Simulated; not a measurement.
# O8Li2Pt2C2, r2SCAN: a self-consistent calculation at fixed positions

Program: an electronic-structure code (development build), plane waves with its own PAW datasets. The cell is a known structure type with other elements put in, at an estimated volume. It was generated, and needn't be a real material.

## Input

Lengths are in Å, energies in eV and positions fractional. Keys for the starting density, mixing and convergence are left out.

```yaml
crystal:
  lattice:
    - [2.64837, 3.959128, 0.0]
    - [2.64837, -3.959128, 0.0]
    - [0.0, 0.0, -5.906013]
  atoms:
    - { symbol: O, position: [0.695, 0.761, 0.75] }
    - { symbol: O, position: [0.305, 0.239, 0.25] }
    - { symbol: O, position: [0.761, 0.695, 0.25] }
    - { symbol: O, position: [0.239, 0.305, 0.75] }
    - { symbol: Li, position: [0.676, 0.324, 0.75] }
    - { symbol: Li, position: [0.324, 0.676, 0.25] }
    - { symbol: Pt, position: [0.0, 0.0, 0.0] }
    - { symbol: Pt, position: [0.0, 0.0, 0.5] }
    - { symbol: C, position: [0.3504, 0.6496, 0.75] }
    - { symbol: C, position: [0.6496, 0.3504, 0.25] }
    - { symbol: O, position: [0.247, 0.753, 0.957] }
    - { symbol: O, position: [0.753, 0.247, 0.457] }
    - { symbol: O, position: [0.753, 0.247, 0.043] }
    - { symbol: O, position: [0.247, 0.753, 0.543] }
kpoints:
  mp_grid: { grid: [4, 4, 3], shift: [0.5, 0.5, 0.0] }
magnetization:
  spin_polarized: false
scf:
  occupations: { method: fermi_dirac }
  lower_state_search: "off"
hamiltonian:
  pseudopotentials: { kind: paw }
  xc: r2scan
basis:
  ecutwfc: 500
```

## Result

- Free energy: -30526.8231 eV per cell, -2180.4874 eV per atom (its zero depends on the PAW datasets)
- Energy extrapolated to zero smearing: -30526.7561 eV per cell
- Valence electrons: 98
- k-points at the start of the run: 12
- Spin: not polarised

Electrons near each atom are the smooth valence density's integral over a sphere (radii in Å: O 0.95, Li 1.40, Pt 1.40, C 1.06). The spheres may overlap, only waves up to 11 Å⁻¹ are summed, and the values aren't ionic charges.

| Atom | Electrons |
|---|---|
| O 1 | 5.81 |
| O 2 | 5.81 |
| O 3 | 5.81 |
| O 4 | 5.81 |
| Li 5 | 3.92 |
| Li 6 | 3.92 |
| Pt 7 | 17.42 |
| Pt 8 | 17.42 |
| C 9 | 4.54 |
| C 10 | 4.54 |
| O 11 | 5.86 |
| O 12 | 5.86 |
| O 13 | 5.86 |
| O 14 | 5.86 |

Long-wave Fourier components of the smooth valence density, as its integral over the cell times exp(-iG·r), in electrons:

| h k l | d, Å | Re | Im |
|---|---|---|---|
| 0 1 0 | 4.403 | 19.9 | 0.00 |
| 1 0 0 | 4.403 | 19.9 | 0.00 |
| 1 -1 0 | 3.959 | 20.1 | 0.00 |
| 0 1 1 | 3.530 | -5.78 | 0.00 |
| 0 1 -1 | 3.530 | 5.78 | 0.00 |
| 1 0 1 | 3.530 | 5.78 | 0.00 |
| 1 0 -1 | 3.530 | -5.78 | 0.00 |
| 1 -1 1 | 3.289 | -8.15 | 0.00 |
| 1 -1 -1 | 3.289 | 8.15 | 0.00 |
| 0 0 2 | 2.953 | 11.5 | 0.00 |
| 1 1 0 | 2.648 | 26.3 | 0.00 |
| 0 1 2 | 2.452 | 23.0 | 0.00 |
| 0 1 -2 | 2.452 | 23.0 | 0.00 |
| 1 0 2 | 2.452 | 23.0 | 0.00 |

This state isn't known to be the ground state.
